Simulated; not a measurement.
# KYbS2, r2SCAN: a self-consistent calculation at fixed positions

Program: an electronic-structure code (development build), plane waves with its own PAW datasets. The cell is strained, with displaced atoms. It was generated, and needn't be a real material.

## Input

Lengths are in Å, energies in eV and positions fractional. Keys for the starting density, mixing and convergence are left out.

```yaml
crystal:
  lattice:
    - [4.06758, 0.040982, -0.069276]
    - [-1.998298, 3.448841, -0.001495]
    - [-0.150793, -2.389453, 6.959005]
  atoms:
    - { symbol: K, position: [0.025459, 0.978454, 0.985644] }
    - { symbol: Yb, position: [0.428924, 0.870793, 0.43957] }
    - { symbol: S, position: [0.335314, 0.545187, 0.738927] }
    - { symbol: S, position: [0.758181, 0.524746, 0.305161] }
kpoints:
  mp_grid: { grid: [5, 6, 3], shift: [0.5, 0.5, 0.5] }
magnetization:
  spin_polarized: false
scf:
  occupations: { method: fermi_dirac, width: 0.0153 }
  lower_state_search: "off"
hamiltonian:
  pseudopotentials: { kind: paw }
  xc: r2scan
basis:
  ecutwfc: 500
```

## Result

- Free energy: -17165.7185 eV per cell, -4291.4296 eV per atom (its zero depends on the PAW datasets)
- Energy extrapolated to zero smearing: -17165.7155 eV per cell
- Valence electrons: 45
- k-points at the start of the run: 45
- Spin: not polarised

Electrons near each atom are the smooth valence density's integral over a sphere (radii in Å: K 1.40, Yb 1.40, S 1.32). The spheres may overlap, only waves up to 11 Å⁻¹ are summed, and the values aren't ionic charges.

| Atom | Electrons |
|---|---|
| K 1 | 7.94 |
| Yb 2 | 22.14 |
| S 3 | 5.25 |
| S 4 | 5.62 |

Long-wave Fourier components of the smooth valence density, as its integral over the cell times exp(-iG·r), in electrons:

| h k l | d, Å | Re | Im |
|---|---|---|---|
| 0 0 1 | 6.931 | -14.7 | -7.02 |
| 0 0 2 | 3.465 | 12.5 | 14.9 |
| 1 0 0 | 3.464 | -11.8 | -8.02 |
| 1 -1 0 | 3.441 | -9.83 | 4.49 |
| 0 1 -1 | 3.433 | -8.54 | -7.36 |
| 1 0 -1 | 3.392 | 17.1 | 0.69 |
| 1 -1 1 | 3.279 | 16.5 | 0.43 |
| 0 1 0 | 3.269 | 11.2 | 14.6 |
| 1 -1 -1 | 2.917 | 21.2 | -12.4 |
| 0 1 -2 | 2.913 | 25.5 | 0.93 |
| 1 0 1 | 2.870 | 20.2 | 9.28 |
| 1 0 -2 | 2.751 | -7.63 | 3.13 |
| 1 -1 2 | 2.642 | -8.57 | -6.63 |
| 0 1 1 | 2.636 | -0.65 | -13.3 |

This state isn't known to be the ground state.
